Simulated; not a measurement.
# Sr4As4Zn2, PBE with spin-orbit coupling: a self-consistent calculation at fixed positions

Program: an electronic-structure code (development build), plane waves with its own PAW datasets. The cell is a known structure type with other elements put in, at an estimated volume. It was generated, and needn't be a real material.

## Input

Lengths are in Å, energies in eV and positions fractional. Keys for the starting density, mixing and convergence are left out.

```yaml
crystal:
  lattice:
    - [0.0, 0.0, 6.430094]
    - [6.585907, -3.38069, 3.215047]
    - [6.585907, 3.38069, -3.215047]
  atoms:
    - { symbol: Sr, position: [0.30525, 0.05533, 0.66583] }
    - { symbol: Sr, position: [0.69475, 0.94467, 0.33417] }
    - { symbol: Sr, position: [0.19475, 0.66583, 0.05533] }
    - { symbol: Sr, position: [0.80525, 0.33417, 0.94467] }
    - { symbol: As, position: [0.2974, 0.81087, 0.40567] }
    - { symbol: As, position: [0.7026, 0.18913, 0.59433] }
    - { symbol: As, position: [0.2026, 0.40567, 0.81087] }
    - { symbol: As, position: [0.7974, 0.59433, 0.18913] }
    - { symbol: Zn, position: [0.25, 0.5, 0.5] }
    - { symbol: Zn, position: [0.75, 0.5, 0.5] }
kpoints:
  mp_grid: { grid: [4, 3, 3], shift: [0.0, 0.5, 0.5] }
magnetization:
  noncollinear: true
  spin_orbit: true
scf:
  occupations: { method: fermi_dirac }
hamiltonian:
  pseudopotentials: { kind: paw_fr }
  xc: pbe
basis:
  ecutwfc: 420
```

## Result

- Free energy: -40252.0309 eV per cell, -4025.2031 eV per atom (its zero depends on the PAW datasets)
- Energy extrapolated to zero smearing: -40252.0287 eV per cell
- Valence electrons: 124
- k-points at the start of the run: 14
- Spin: spinor wavefunctions, with every site's spin moment under 0.01 μB

Electrons near each atom are the smooth valence density's integral over a sphere (radii in Å: Sr 1.40, As 1.40, Zn 1.40). The spheres may overlap, only waves up to 11 Å⁻¹ are summed, and the values aren't ionic charges.

| Atom | Electrons |
|---|---|
| Sr 1 | 8.00 |
| Sr 2 | 8.00 |
| Sr 3 | 8.00 |
| Sr 4 | 8.00 |
| As 5 | 14.11 |
| As 6 | 14.11 |
| As 7 | 14.11 |
| As 8 | 14.11 |
| Zn 9 | 11.37 |
| Zn 10 | 11.37 |

Long-wave Fourier components of the smooth valence density, as its integral over the cell times exp(-iG·r), in electrons:

| h k l | d, Å | Re | Im |
|---|---|---|---|
| 0 1 1 | 6.586 | 27.6 | 0.00 |
| 0 0 1 | 6.015 | -27.1 | 0.00 |
| 0 1 0 | 6.015 | -27.1 | 0.00 |
| 1 1 1 | 3.804 | -21.9 | 0.00 |
| 1 -1 -1 | 3.804 | 21.9 | 0.00 |
| 1 0 -2 | 3.804 | -21.9 | 0.00 |
| 1 2 0 | 3.804 | 21.9 | 0.00 |
| 0 1 2 | 3.682 | -19.0 | 0.00 |
| 0 2 1 | 3.682 | -19.0 | 0.00 |
| 0 1 -1 | 3.381 | -34.5 | 0.00 |
| 0 2 2 | 3.293 | -40.6 | 0.00 |
| 2 1 -1 | 3.215 | 44.9 | 0.00 |
| 0 0 2 | 3.008 | 12.3 | 0.00 |
| 0 2 0 | 3.008 | 12.3 | 0.00 |

This state isn't known to be the ground state.
